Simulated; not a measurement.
# Rh4Fe2, PBEsol: a self-consistent calculation at fixed positions

Program: an electronic-structure code (development build), plane waves with its own PAW datasets. The cell is a known structure type with other elements put in, at an estimated volume. It was generated, and needn't be a real material.

## Input

Lengths are in Å, energies in eV and positions fractional. Keys for the starting density, mixing and convergence are left out.

```yaml
crystal:
  lattice:
    - [0.0, 3.376875, 3.376875]
    - [3.376875, 0.0, 3.376875]
    - [3.376875, 3.376875, 0.0]
  atoms:
    - { symbol: Rh, position: [0.625, 0.625, 0.625] }
    - { symbol: Rh, position: [0.125, 0.625, 0.625] }
    - { symbol: Rh, position: [0.625, 0.625, 0.125] }
    - { symbol: Rh, position: [0.625, 0.125, 0.625] }
    - { symbol: Fe, position: [0.0, 0.0, 0.0] }
    - { symbol: Fe, position: [0.25, 0.25, 0.25] }
kpoints:
  mp_grid: { grid: [5, 5, 5], shift: [0.0, 0.0, 0.0] }
magnetization:
  spin_polarized: false
scf:
  occupations: { method: fermi_dirac }
  lower_state_search: "off"
hamiltonian:
  pseudopotentials: { kind: paw }
  xc: pbesol
basis:
  ecutwfc: 420
```

## Result

- Free energy: -34247.5187 eV per cell, -5707.9198 eV per atom (its zero depends on the PAW datasets)
- Energy extrapolated to zero smearing: -34247.2939 eV per cell
- Valence electrons: 100
- k-points at the start of the run: 10
- Spin: not polarised

Electrons near each atom are the smooth valence density's integral over a sphere (radii in Å: Rh 1.40, Fe 1.40). The spheres may overlap, only waves up to 11 Å⁻¹ are summed, and the values aren't ionic charges.

| Atom | Electrons |
|---|---|
| Rh 1 | 17.06 |
| Rh 2 | 17.06 |
| Rh 3 | 17.06 |
| Rh 4 | 17.06 |
| Fe 5 | 15.53 |
| Fe 6 | 15.53 |

Long-wave Fourier components of the smooth valence density, as its integral over the cell times exp(-iG·r), in electrons:

| h k l | d, Å | Re | Im |
|---|---|---|---|
| 1 1 1 | 3.899 | -5.07 | -5.07 |
| 0 0 1 | 3.899 | -5.07 | 5.07 |
| 0 1 0 | 3.899 | -5.07 | 5.07 |
| 1 0 0 | 3.899 | -5.07 | 5.07 |
| 0 1 -1 | 2.388 | 19.5 | 0.00 |
| 1 0 -1 | 2.388 | 19.5 | 0.00 |
| 1 1 2 | 2.388 | 19.5 | 0.00 |
| 1 2 1 | 2.388 | 19.5 | 0.00 |
| 1 -1 0 | 2.388 | 19.5 | 0.00 |
| 2 1 1 | 2.388 | 19.5 | 0.00 |
| 0 1 2 | 2.036 | 18.1 | 18.1 |
| 0 2 1 | 2.036 | 18.1 | 18.1 |
| 1 0 2 | 2.036 | 18.1 | 18.1 |
| 1 2 2 | 2.036 | 18.1 | -18.1 |

This state isn't known to be the ground state.
